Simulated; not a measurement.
# Pb2Fe2O6, r2SCAN: a self-consistent calculation at fixed positions

Program: an electronic-structure code (development build), plane waves with its own PAW datasets. The cell is a known structure type with other elements put in, at an estimated volume. It was generated, and needn't be a real material.

## Input

Lengths are in Å, energies in eV and positions fractional. Keys for the starting density, mixing and convergence are left out.

```yaml
crystal:
  lattice:
    - [5.61741701, 0.0, 0.0]
    - [-2.8087085, 4.86483467, 0.0]
    - [-2.8087085, 1.62161122, 4.65988459]
  atoms:
    - { symbol: Pb, position: [0.0, 0.0, 0.0] }
    - { symbol: Pb, position: [0.5, 0.5, 0.5] }
    - { symbol: Fe, position: [0.22288, 0.77712, 0.66864] }
    - { symbol: Fe, position: [0.72288, 0.27712, 0.16864] }
    - { symbol: O, position: [0.40564, 0.06156, 0.86632] }
    - { symbol: O, position: [0.93844, 0.47776, 0.86632] }
    - { symbol: O, position: [0.52224, 0.59436, 0.86632] }
    - { symbol: O, position: [0.43844, 0.09436, 0.36632] }
    - { symbol: O, position: [0.02224, 0.56156, 0.36632] }
    - { symbol: O, position: [0.90564, 0.97776, 0.36632] }
kpoints:
  mp_grid: { grid: [4, 4, 4], shift: [0.0, 0.0, 0.0] }
magnetization:
  spin_polarized: false
scf:
  occupations: { method: fermi_dirac }
  lower_state_search: "off"
hamiltonian:
  pseudopotentials: { kind: paw }
  xc: r2scan
basis:
  ecutwfc: 500
```

## Result

- Free energy: -36218.9623 eV per cell, -3621.8962 eV per atom (its zero depends on the PAW datasets)
- Energy extrapolated to zero smearing: -36218.8277 eV per cell
- Valence electrons: 96
- k-points at the start of the run: 13
- Spin: not polarised

Electrons near each atom are the smooth valence density's integral over a sphere (radii in Å: Pb 1.40, Fe 1.40, O 0.95). The spheres may overlap, only waves up to 11 Å⁻¹ are summed, and the values aren't ionic charges.

| Atom | Electrons |
|---|---|
| Pb 1 | 11.86 |
| Pb 2 | 11.86 |
| Fe 3 | 15.92 |
| Fe 4 | 15.92 |
| O 5 | 5.60 |
| O 6 | 5.60 |
| O 7 | 5.60 |
| O 8 | 5.60 |
| O 9 | 5.60 |
| O 10 | 5.60 |

Long-wave Fourier components of the smooth valence density, as its integral over the cell times exp(-iG·r), in electrons:

| h k l | d, Å | Re | Im |
|---|---|---|---|
| 1 0 -1 | 3.993 | -11.8 | 15.0 |
| 1 -1 0 | 3.993 | -11.8 | -15.0 |
| 0 1 1 | 3.993 | -11.8 | -15.0 |
| 0 1 -1 | 2.838 | 26.2 | -7.84 |
| 1 0 1 | 2.838 | 26.2 | 7.84 |
| 1 -1 -2 | 2.838 | 26.2 | -7.84 |
| 1 1 0 | 2.809 | 26.2 | 0.00 |
| 2 -1 -1 | 2.809 | 26.2 | 0.00 |
| 1 -2 -1 | 2.809 | 26.2 | 0.00 |
| 1 1 1 | 2.405 | 7.71 | -6.84 |
| 1 1 -1 | 2.405 | -7.71 | -6.84 |
| 1 -2 0 | 2.405 | 7.71 | -6.84 |
| 1 -2 -2 | 2.405 | -7.71 | -6.84 |
| 2 -1 0 | 2.405 | -7.71 | 6.84 |

This state isn't known to be the ground state.
